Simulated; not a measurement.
# O7Nb2Y, PBE: a self-consistent calculation at fixed positions

Program: an electronic-structure code (development build), plane waves with its own PAW datasets. The system is an isolated atom, molecule or cluster in a periodic box.

## Input

Lengths are in Å, energies in eV and positions fractional. Keys for the starting density, mixing and convergence are left out.

```yaml
crystal:
  lattice:
    - [13.036031, 0.0, 0.0]
    - [0.0, 12.433776, 0.0]
    - [0.0, 0.0, 12.762811]
  atoms:
    - { symbol: O, position: [0.467054785, 0.475220624, 0.460817342] }
    - { symbol: Nb, position: [0.392495323, 0.461352696, 0.570538921], spin: 1 }
    - { symbol: O, position: [0.479585759, 0.434313471, 0.669418189] }
    - { symbol: O, position: [0.343471923, 0.591510022, 0.613387277] }
    - { symbol: O, position: [0.323653207, 0.339330012, 0.53573245] }
    - { symbol: "Y", position: [0.401454748, 0.569193726, 0.330581811] }
    - { symbol: O, position: [0.539945145, 0.660669988, 0.386827772] }
    - { symbol: Nb, position: [0.627568931, 0.635500748, 0.485898792], spin: 1 }
    - { symbol: O, position: [0.551873528, 0.619632066, 0.596968561] }
    - { symbol: O, position: [0.676346793, 0.504577689, 0.445653909] }
kpoints:
  mp_grid: { grid: [1, 1, 1], shift: [0.0, 0.0, 0.0] }
magnetization:
  spin_polarized: true
scf:
  occupations: { method: fermi_dirac }
hamiltonian:
  pseudopotentials: { kind: paw }
  xc: pbe
total_charge: 1
basis:
  ecutwfc: 420
```

## Result

- Free energy: -16914.7283 eV per cell, -1691.4728 eV per atom (its zero depends on the PAW datasets)
- Energy extrapolated to zero smearing: -16914.6597 eV per cell
- Valence electrons: 78
- k-points at the start of the run: 1
- Spin: collinear
- Total spin moment of the cell: about 2.0 μB

Electrons near each atom are the smooth valence density's integral over a sphere (radii in Å: O 0.95, Nb 1.40, Y 1.40). The spheres may overlap, only waves up to 11 Å⁻¹ are summed, and the values aren't ionic charges. The spin moments are the program's own, from other spheres that don't overlap.

| Atom | Electrons | Spin moment, μB |
|---|---|---|
| O 1 | 5.83 | 0.01 |
| Nb 2 | 13.48 | -0.03 |
| O 3 | 5.60 | 0.44 |
| O 4 | 5.52 | 0.50 |
| O 5 | 5.53 | 0.52 |
| Y 6 | 8.72 | -0.02 |
| O 7 | 5.80 | 0.00 |
| Nb 8 | 12.83 | -0.01 |
| O 9 | 5.66 | 0.13 |
| O 10 | 5.56 | 0.15 |

Long-wave Fourier components of the smooth valence density, as its integral over the cell times exp(-iG·r), in electrons:

| h k l | d, Å | Re | Im |
|---|---|---|---|
| 1 0 0 | 13.036 | -58.0 | -8.02 |
| 0 0 1 | 12.763 | -62.1 | 2.58 |
| 0 1 0 | 12.434 | -61.6 | 14.0 |
| 1 0 1 | 9.120 | 51.0 | 2.12 |
| 1 0 -1 | 9.120 | 39.1 | 5.65 |
| 1 1 0 | 8.997 | 35.5 | -4.65 |
| 1 -1 0 | 8.997 | 56.5 | 19.6 |
| 0 1 1 | 8.906 | 55.7 | -13.3 |
| 0 1 -1 | 8.906 | 41.6 | -7.78 |
| 1 1 1 | 7.354 | -35.3 | 6.81 |
| 1 1 -1 | 7.354 | -13.8 | 4.56 |
| 1 -1 1 | 7.354 | -44.9 | -9.51 |
| 1 -1 -1 | 7.354 | -48.0 | -16.7 |
| 2 0 0 | 6.518 | 16.6 | 10.4 |

This state isn't known to be the ground state.
